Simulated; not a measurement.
# Ag2B2Sr2, PBE: a self-consistent calculation at fixed positions

Program: an electronic-structure code (development build), plane waves with its own PAW datasets. The cell is a known structure type with other elements put in, at an estimated volume. It was generated, and needn't be a real material.

## Input

Lengths are in Å, energies in eV and positions fractional. Keys for the starting density, mixing and convergence are left out.

```yaml
crystal:
  lattice:
    - [2.139434, 3.705605, 0.0]
    - [-2.139434, 3.705605, 0.0]
    - [0.0, 0.0, 7.666379]
  atoms:
    - { symbol: Ag, position: [0.0, 0.0, 0.0] }
    - { symbol: Ag, position: [0.0, 0.0, 0.5] }
    - { symbol: B, position: [0.3333, 0.3334, 0.75] }
    - { symbol: B, position: [0.6666, 0.6667, 0.25] }
    - { symbol: Sr, position: [0.3333, 0.3334, 0.25] }
    - { symbol: Sr, position: [0.6666, 0.6667, 0.75] }
kpoints:
  mp_grid: { grid: [5, 5, 3], shift: [0.0, 0.0, 0.5] }
magnetization:
  spin_polarized: false
scf:
  occupations: { method: methfessel_paxton, width: 0.0197 }
  lower_state_search: "off"
hamiltonian:
  pseudopotentials: { kind: paw }
  xc: pbe
basis:
  ecutwfc: 420
```

## Result

- Free energy: -22574.6326 eV per cell, -3762.4388 eV per atom (its zero depends on the PAW datasets)
- Energy extrapolated to zero smearing: -22574.6322 eV per cell
- Valence electrons: 64
- k-points at the start of the run: 18
- Spin: not polarised

Electrons near each atom are the smooth valence density's integral over a sphere (radii in Å: Ag 1.40, B 1.15, Sr 1.40). The spheres may overlap, only waves up to 11 Å⁻¹ are summed, and the values aren't ionic charges.

| Atom | Electrons |
|---|---|
| Ag 1 | 17.98 |
| Ag 2 | 17.98 |
| B 3 | 2.34 |
| B 4 | 2.34 |
| Sr 5 | 8.31 |
| Sr 6 | 8.31 |

Long-wave Fourier components of the smooth valence density, as its integral over the cell times exp(-iG·r), in electrons:

| h k l | d, Å | Re | Im |
|---|---|---|---|
| 0 0 2 | 3.833 | 13.5 | 0.00 |
| 1 0 0 | 3.706 | 21.2 | 0.00 |
| 0 1 0 | 3.706 | 21.2 | 0.00 |
| 1 1 0 | 3.706 | 21.2 | 0.00 |
| 1 0 1 | 3.336 | -6.30 | 0.00 |
| 1 0 -1 | 3.336 | 6.30 | 0.00 |
| 0 1 1 | 3.336 | -6.30 | 0.00 |
| 0 1 -1 | 3.336 | 6.30 | 0.00 |
| 1 1 1 | 3.336 | 6.30 | 0.00 |
| 1 1 -1 | 3.336 | -6.30 | 0.00 |
| 0 1 2 | 2.664 | 27.9 | 0.00 |
| 0 1 -2 | 2.664 | 27.9 | 0.00 |
| 1 0 2 | 2.664 | 27.9 | 0.00 |
| 1 0 -2 | 2.664 | 27.9 | 0.00 |

This state isn't known to be the ground state.
